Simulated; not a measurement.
# Au6Ge2Sr2, a composed functional: a self-consistent calculation at fixed positions

Program: an electronic-structure code (development build), plane waves with its own PAW datasets. The cell is strained, with displaced atoms. It was generated, and needn't be a real material.

## Input

Lengths are in Å, energies in eV and positions fractional. Keys for the starting density, mixing and convergence are left out.

```yaml
crystal:
  lattice:
    - [6.361688, 0.026042, 0.033141]
    - [0.026042, 6.445389, -0.026371]
    - [0.029143, -0.02319, 5.572384]
  atoms:
    - { symbol: Au, position: [0.986758, 0.52103, 0.436398] }
    - { symbol: Au, position: [0.997425, 0.951553, 0.498195] }
    - { symbol: Au, position: [0.479106, 0.983243, 0.475364] }
    - { symbol: Au, position: [0.471396, 0.481559, 0.50612] }
    - { symbol: Au, position: [0.254841, 0.207777, 0.863794] }
    - { symbol: Au, position: [0.757573, 0.771256, 0.189635] }
    - { symbol: Ge, position: [0.242764, 0.243058, 0.254375] }
    - { symbol: Ge, position: [0.716368, 0.762161, 0.729289] }
    - { symbol: Sr, position: [0.256816, 0.802386, 0.955337] }
    - { symbol: Sr, position: [0.762989, 0.162176, 0.976163] }
kpoints:
  mp_grid: { grid: [3, 3, 3], shift: [0.0, 0.5, 0.5] }
magnetization:
  spin_polarized: false
scf:
  occupations: { method: fermi_dirac, width: 0.0304 }
  lower_state_search: "off"
hamiltonian:
  pseudopotentials: { kind: paw }
  xc: { exchange: { rpbe: 0.52, rpw86: 0.48 }, correlation: pbe }
basis:
  ecutwfc: 420
```

## Result

- Free energy: -94929.3040 eV per cell, -9492.9304 eV per atom (its zero depends on the PAW datasets)
- Energy extrapolated to zero smearing: -94929.3001 eV per cell
- Valence electrons: 162
- k-points at the start of the run: 14
- Spin: not polarised

Electrons near each atom are the smooth valence density's integral over a sphere (radii in Å: Au 1.40, Ge 1.40, Sr 1.40). The spheres may overlap, only waves up to 11 Å⁻¹ are summed, and the values aren't ionic charges.

| Atom | Electrons |
|---|---|
| Au 1 | 17.86 |
| Au 2 | 17.95 |
| Au 3 | 17.95 |
| Au 4 | 17.80 |
| Au 5 | 18.09 |
| Au 6 | 18.08 |
| Ge 7 | 13.42 |
| Ge 8 | 13.14 |
| Sr 9 | 8.12 |
| Sr 10 | 8.08 |

Long-wave Fourier components of the smooth valence density, as its integral over the cell times exp(-iG·r), in electrons:

| h k l | d, Å | Re | Im |
|---|---|---|---|
| 0 1 0 | 6.445 | 14.5 | 8.35 |
| 1 0 0 | 6.361 | -1.14 | -3.86 |
| 0 0 1 | 5.572 | -34.4 | -8.15 |
| 1 1 0 | 4.546 | -41.6 | 3.59 |
| 1 -1 0 | 4.509 | 40.3 | -4.68 |
| 0 1 -1 | 4.233 | 6.17 | -15.9 |
| 1 0 1 | 4.213 | 4.67 | -10.0 |
| 0 1 1 | 4.198 | 9.99 | -5.31 |
| 1 0 -1 | 4.170 | -2.28 | 6.06 |
| 1 -1 1 | 3.528 | 1.28 | 7.27 |
| 1 1 1 | 3.525 | 2.44 | 6.23 |
| 1 1 -1 | 3.520 | -7.37 | -18.2 |
| 1 -1 -1 | 3.483 | 1.76 | 2.85 |
| 0 2 0 | 3.223 | -2.24 | 5.62 |

This state isn't known to be the ground state.
